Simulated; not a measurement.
# CsBr, LDA with spin-orbit coupling: a self-consistent calculation at fixed positions

Program: an electronic-structure code (development build), plane waves with its own PAW datasets. The cell matches entry 9008788 of the Crystallography Open Database, at 0.979 times its volume per atom.

## Input

Lengths are in Å, energies in eV and positions fractional. Keys for the starting density, mixing and convergence are left out.

```yaml
crystal:
  lattice:
    - [4.255878, 0.0, 0.0]
    - [0.0, 4.255878, 0.0]
    - [0.0, 0.0, 4.255878]
  atoms:
    - { symbol: Cs, position: [0.0, 0.0, 0.0] }
    - { symbol: Br, position: [0.5, 0.5, 0.5] }
kpoints:
  mp_grid: { grid: [4, 4, 4], shift: [0.5, 0.5, 0.5] }
magnetization:
  noncollinear: true
  spin_orbit: true
scf:
  occupations: { method: fermi_dirac }
hamiltonian:
  pseudopotentials: { kind: paw_fr }
  xc: lda
basis:
  ecutwfc: 420
```

## Result

- Free energy: -8206.8118 eV per cell, -4103.4059 eV per atom (its zero depends on the PAW datasets)
- Energy extrapolated to zero smearing: -8206.8118 eV per cell
- Valence electrons: 16
- k-points at the start of the run: 4
- Spin: spinor wavefunctions, with every site's spin moment under 0.01 μB

Electrons near each atom are the smooth valence density's integral over a sphere (radii in Å: Cs 1.40, Br 1.40). The spheres may overlap, only waves up to 11 Å⁻¹ are summed, and the values aren't ionic charges.

| Atom | Electrons |
|---|---|
| Cs 1 | 6.67 |
| Br 2 | 6.06 |

Long-wave Fourier components of the smooth valence density, as its integral over the cell times exp(-iG·r), in electrons:

| h k l | d, Å | Re | Im |
|---|---|---|---|
| 0 0 1 | 4.256 | 0.34 | 0.00 |
| 0 1 0 | 4.256 | 0.34 | 0.00 |
| 1 0 0 | 4.256 | 0.34 | 0.00 |
| 0 1 1 | 3.009 | 5.90 | 0.00 |
| 0 1 -1 | 3.009 | 5.90 | 0.00 |
| 1 0 1 | 3.009 | 5.90 | 0.00 |
| 1 0 -1 | 3.009 | 5.90 | 0.00 |
| 1 1 0 | 3.009 | 5.90 | 0.00 |
| 1 -1 0 | 3.009 | 5.90 | 0.00 |
| 1 1 1 | 2.457 | 0.06 | 0.00 |
| 1 1 -1 | 2.457 | 0.06 | 0.00 |
| 1 -1 1 | 2.457 | 0.06 | 0.00 |
| 1 -1 -1 | 2.457 | 0.06 | 0.00 |
| 0 0 2 | 2.128 | 1.94 | 0.00 |

This state isn't known to be the ground state.
